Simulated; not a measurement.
# F6NaBiCs2, PBE with spin-orbit coupling: a self-consistent calculation at fixed positions

Program: an electronic-structure code (development build), plane waves with its own PAW datasets. The cell is strained, with displaced atoms. It was generated, and needn't be a real material.

## Input

Lengths are in Å, energies in eV and positions fractional. Keys for the starting density, mixing and convergence are left out.

```yaml
crystal:
  lattice:
    - [-0.065976, 4.256967, 4.544213]
    - [4.719586, -0.21243, 4.690667]
    - [4.597981, 4.281815, -0.090825]
  atoms:
    - { symbol: F, position: [0.760984, 0.231296, 0.236209] }
    - { symbol: F, position: [0.248216, 0.750469, 0.239071] }
    - { symbol: F, position: [0.24151, 0.769162, 0.760924] }
    - { symbol: F, position: [0.768111, 0.238775, 0.750222] }
    - { symbol: F, position: [0.237459, 0.238319, 0.762437] }
    - { symbol: F, position: [0.767605, 0.756598, 0.233584] }
    - { symbol: Na, position: [0.499706, 0.505539, 0.502497] }
    - { symbol: Bi, position: [0.00587, 0.987354, 0.002572] }
    - { symbol: Cs, position: [0.243724, 0.249156, 0.251705] }
    - { symbol: Cs, position: [0.750147, 0.755994, 0.743493] }
kpoints:
  mp_grid: { grid: [4, 4, 4], shift: [0.0, 0.0, 0.5] }
magnetization:
  noncollinear: true
  spin_orbit: true
scf:
  occupations: { method: fermi_dirac }
hamiltonian:
  pseudopotentials: { kind: paw_fr }
  xc: pbe
basis:
  ecutwfc: 420
```

## Result

- Free energy: -30133.8179 eV per cell, -3013.3818 eV per atom (its zero depends on the PAW datasets)
- Energy extrapolated to zero smearing: -30133.8179 eV per cell
- Valence electrons: 84
- k-points at the start of the run: 32
- Spin: spinor wavefunctions, with every site's spin moment under 0.01 μB

Electrons near each atom are the smooth valence density's integral over a sphere (radii in Å: F 0.96, Na 1.40, Bi 1.40, Cs 1.40). The spheres may overlap, only waves up to 11 Å⁻¹ are summed, and the values aren't ionic charges.

| Atom | Electrons |
|---|---|
| F 1 | 6.69 |
| F 2 | 6.73 |
| F 3 | 6.71 |
| F 4 | 6.72 |
| F 5 | 6.69 |
| F 6 | 6.70 |
| Na 7 | 8.32 |
| Bi 8 | 12.90 |
| Cs 9 | 6.70 |
| Cs 10 | 6.70 |

Long-wave Fourier components of the smooth valence density, as its integral over the cell times exp(-iG·r), in electrons:

| h k l | d, Å | Re | Im |
|---|---|---|---|
| 0 1 0 | 5.465 | 6.88 | 1.15 |
| 0 0 1 | 5.274 | 6.07 | -0.02 |
| 1 0 0 | 5.233 | 6.79 | -0.47 |
| 1 1 1 | 5.127 | 6.80 | 0.67 |
| 0 1 1 | 4.689 | 20.7 | 1.46 |
| 1 1 0 | 4.658 | 20.6 | -0.17 |
| 1 0 1 | 4.369 | 20.5 | -0.81 |
| 1 2 1 | 3.321 | 11.5 | 0.61 |
| 1 0 -1 | 3.288 | 11.2 | -0.49 |
| 0 1 -1 | 3.273 | 11.0 | 0.29 |
| 1 -1 0 | 3.264 | 11.1 | 0.20 |
| 1 1 2 | 3.133 | 10.5 | -0.52 |
| 2 1 1 | 3.107 | 10.2 | 0.18 |
| 0 2 1 | 2.863 | -1.86 | 1.65 |

This state isn't known to be the ground state.
